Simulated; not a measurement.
# Te6Cr2Ge2, PBE: a self-consistent calculation at fixed positions

Program: an electronic-structure code (development build), plane waves with its own PAW datasets. The cell is strained, with displaced atoms. It was generated, and needn't be a real material.

## Input

Lengths are in Å, energies in eV and positions fractional. Keys for the starting density, mixing and convergence are left out.

```yaml
crystal:
  lattice:
    - [7.004509, 0.013412, -0.032352]
    - [-3.490639, 6.166582, 0.042382]
    - [-3.530761, 2.081342, 7.010709]
  atoms:
    - { symbol: Te, position: [0.922553, 0.72313, 0.760688] }
    - { symbol: Te, position: [0.292452, 0.448374, 0.772303] }
    - { symbol: Te, position: [0.53286, 0.111586, 0.717468] }
    - { symbol: Te, position: [0.072856, 0.27378, 0.242691] }
    - { symbol: Te, position: [0.701094, 0.533145, 0.246293] }
    - { symbol: Te, position: [0.471101, 0.90627, 0.259375] }
    - { symbol: Cr, position: [0.286177, 0.639327, 0.998322] }
    - { symbol: Cr, position: [0.664206, 0.351841, 0.005213] }
    - { symbol: Ge, position: [0.039371, 0.943174, 0.159291] }
    - { symbol: Ge, position: [0.944408, 0.035572, 0.823404] }
kpoints:
  mp_grid: { grid: [3, 3, 3], shift: [0.5, 0.5, 0.5] }
magnetization:
  spin_polarized: false
scf:
  occupations: { method: fermi_dirac }
  lower_state_search: "off"
hamiltonian:
  pseudopotentials: { kind: paw }
  xc: pbe
basis:
  ecutwfc: 420
```

## Result

- Free energy: -57222.9492 eV per cell, -5722.2949 eV per atom (its zero depends on the PAW datasets)
- Energy extrapolated to zero smearing: -57222.6757 eV per cell
- Valence electrons: 152
- k-points at the start of the run: 14
- Spin: not polarised

Electrons near each atom are the smooth valence density's integral over a sphere (radii in Å: Te 1.40, Cr 1.40, Ge 1.40). The spheres may overlap, only waves up to 11 Å⁻¹ are summed, and the values aren't ionic charges.

| Atom | Electrons |
|---|---|
| Te 1 | 14.20 |
| Te 2 | 14.08 |
| Te 3 | 13.94 |
| Te 4 | 14.10 |
| Te 5 | 14.05 |
| Te 6 | 13.96 |
| Cr 7 | 13.07 |
| Cr 8 | 13.07 |
| Ge 9 | 12.91 |
| Ge 10 | 13.05 |

Long-wave Fourier components of the smooth valence density, as the integral over the cell of the density times exp(-iG·r), in electrons:

| h k l | d, Å | Re | Im |
|---|---|---|---|
| 0 0 1 | 6.985 | 38.4 | -0.01 |
| 0 1 0 | 5.908 | -0.42 | -1.64 |
| 1 -1 -1 | 5.860 | 0.73 | -2.82 |
| 1 0 0 | 5.853 | 4.29 | 0.29 |
| 0 1 1 | 5.339 | -6.40 | 2.09 |
| 1 0 -1 | 5.282 | 4.23 | -4.04 |
| 1 -1 0 | 5.232 | 6.41 | -3.36 |
| 1 -1 -2 | 3.994 | -4.48 | -4.90 |
| 0 1 -1 | 3.978 | -9.47 | 1.12 |
| 1 0 1 | 3.967 | 7.82 | -1.55 |
| 1 1 0 | 3.554 | 13.9 | 6.82 |
| 1 -2 -1 | 3.542 | 2.86 | -0.45 |
| 2 -1 -1 | 3.502 | 14.0 | 4.45 |
| 0 0 2 | 3.493 | -51.8 | -1.70 |

This state isn't known to be the ground state. Spin polarisation was switched off, and a magnetic state may lie much lower.
